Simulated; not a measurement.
# W4Ge7, r2SCAN: a self-consistent calculation at fixed positions

Program: an electronic-structure code (development build), plane waves with its own PAW datasets. The cell is a crystal's, with a point defect. It was generated, and needn't be a real material.

## Input

Lengths are in Å, energies in eV and positions fractional. Keys for the starting density, mixing and convergence are left out.

```yaml
crystal:
  lattice:
    - [-1.660686, 1.669708, 4.155139]
    - [6.698334, 0.029286, 0.010721]
    - [0.029286, 6.728233, -0.0082]
  atoms:
    - { symbol: W, position: [0.006048, 0.982036, 0.011774] }
    - { symbol: W, position: [0.960058, 0.485533, 0.035362] }
    - { symbol: W, position: [0.01278, 0.987184, 0.494111] }
    - { symbol: W, position: [0.972559, 0.503218, 0.494311] }
    - { symbol: Ge, position: [0.671503, 0.156122, 0.823389] }
    - { symbol: Ge, position: [0.647461, 0.169628, 0.354088] }
    - { symbol: Ge, position: [0.595913, 0.619406, 0.33118] }
    - { symbol: Ge, position: [0.30775, 0.327336, 0.680419] }
    - { symbol: Ge, position: [0.338434, 0.844329, 0.662084] }
    - { symbol: Ge, position: [0.328886, 0.343131, 0.150914] }
    - { symbol: Ge, position: [0.371105, 0.849331, 0.161941] }
kpoints:
  mp_grid: { grid: [4, 3, 3], shift: [0.0, 0.5, 0.0] }
magnetization:
  spin_polarized: false
scf:
  occupations: { method: cold, width: 0.0868 }
  lower_state_search: "off"
hamiltonian:
  pseudopotentials: { kind: paw }
  xc: r2scan
basis:
  ecutwfc: 500
```

## Result

- Free energy: -71704.1915 eV per cell, -6518.5629 eV per atom (its zero depends on the PAW datasets)
- Energy extrapolated to zero smearing: -71704.1927 eV per cell
- Valence electrons: 154
- k-points at the start of the run: 19
- Spin: not polarised

Electrons near each atom are the smooth valence density's integral over a sphere (radii in Å: W 1.40, Ge 1.40). The spheres may overlap, only waves up to 11 Å⁻¹ are summed, and the values aren't ionic charges.

| Atom | Electrons |
|---|---|
| W 1 | 12.29 |
| W 2 | 12.37 |
| W 3 | 12.32 |
| W 4 | 12.34 |
| Ge 5 | 13.20 |
| Ge 6 | 13.32 |
| Ge 7 | 13.37 |
| Ge 8 | 13.16 |
| Ge 9 | 13.14 |
| Ge 10 | 13.28 |
| Ge 11 | 13.25 |

Long-wave Fourier components of the smooth valence density, as its integral over the cell times exp(-iG·r), in electrons:

| h k l | d, Å | Re | Im |
|---|---|---|---|
| 0 0 1 | 6.243 | -6.51 | -12.9 |
| 0 1 0 | 6.221 | 5.37 | -12.4 |
| 0 1 1 | 4.768 | 11.4 | 6.21 |
| 1 0 1 | 4.275 | 10.6 | 3.78 |
| 1 -1 0 | 4.265 | -11.2 | -1.93 |
| 1 0 0 | 4.160 | -5.76 | -9.91 |
| 0 1 -1 | 4.117 | -5.88 | -14.0 |
| 1 -1 1 | 4.102 | -1.76 | -6.38 |
| 1 1 1 | 3.135 | -12.0 | 3.78 |
| 1 -1 -1 | 3.134 | -1.32 | 9.37 |
| 0 0 2 | 3.121 | -2.39 | -12.1 |
| 1 0 2 | 3.116 | -0.74 | 5.80 |
| 0 2 0 | 3.110 | 5.47 | 12.4 |
| 1 -2 0 | 3.103 | -8.47 | 6.14 |

This state isn't known to be the ground state.
